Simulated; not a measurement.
# TbSb, PBE0: a self-consistent calculation at fixed positions

Program: an electronic-structure code (development build), plane waves with its own PAW datasets. The cell matches entry 9008738 of the Crystallography Open Database, at 0.974 times its volume per atom.

## Input

Lengths are in Å, energies in eV and positions fractional. Keys for the starting density, mixing and convergence are left out.

```yaml
crystal:
  lattice:
    - [0.0, 3.063362, 3.063362]
    - [3.063362, 0.0, 3.063362]
    - [3.063362, 3.063362, 0.0]
  atoms:
    - { symbol: Tb, position: [0.0, 0.0, 0.0] }
    - { symbol: Sb, position: [0.5, 0.5, 0.5] }
kpoints:
  mp_grid: { grid: [3, 3, 3], shift: [0, 0, 0] }
magnetization:
  spin_polarized: false
scf:
  occupations: { method: gaussian, width: 0.0573 }
hamiltonian:
  pseudopotentials: { kind: paw }
  xc: pbe0
basis:
  ecutwfc: 420
```

## Result

The hybrid ran on the mesh above. Its free energy and density were then corrected to a 5×5×5 mesh, by adding the change that a PBE run showed between the two meshes.

- Free energy: -16427.0931 eV per cell, -8213.5466 eV per atom (its zero depends on the PAW datasets)
- Valence electrons: 34
- Spin: not polarised

Electrons near each atom are the smooth valence density's integral over a sphere (radii in Å: Tb 1.40, Sb 1.40). The spheres may overlap, only waves up to 11 Å⁻¹ are summed, and the values aren't ionic charges.

| Atom | Electrons |
|---|---|
| Tb 1 | 16.64 |
| Sb 2 | 13.35 |

Long-wave Fourier components of the smooth valence density, as its integral over the cell times exp(-iG·r), in electrons:

| h k l | d, Å | Re | Im |
|---|---|---|---|
| 0 0 1 | 3.537 | 2.69 | 0.00 |
| 0 1 0 | 3.537 | 2.67 | 0.00 |
| 1 0 0 | 3.537 | 2.69 | 0.00 |
| 1 1 1 | 3.537 | 2.69 | 0.00 |
| 0 1 1 | 3.063 | 20.7 | 0.00 |
| 1 0 1 | 3.063 | 20.6 | 0.00 |
| 1 1 0 | 3.063 | 20.7 | 0.00 |
| 0 1 -1 | 2.166 | 14.8 | 0.00 |
| 1 0 -1 | 2.166 | 14.8 | 0.00 |
| 1 1 2 | 2.166 | 14.8 | 0.00 |
| 1 2 1 | 2.166 | 14.8 | 0.00 |
| 1 -1 0 | 2.166 | 14.8 | 0.00 |
| 2 1 1 | 2.166 | 14.8 | 0.00 |
| 0 1 2 | 1.847 | 1.61 | 0.00 |

A later search on this cell and these settings reached a lower state, so the state above isn't the ground state.
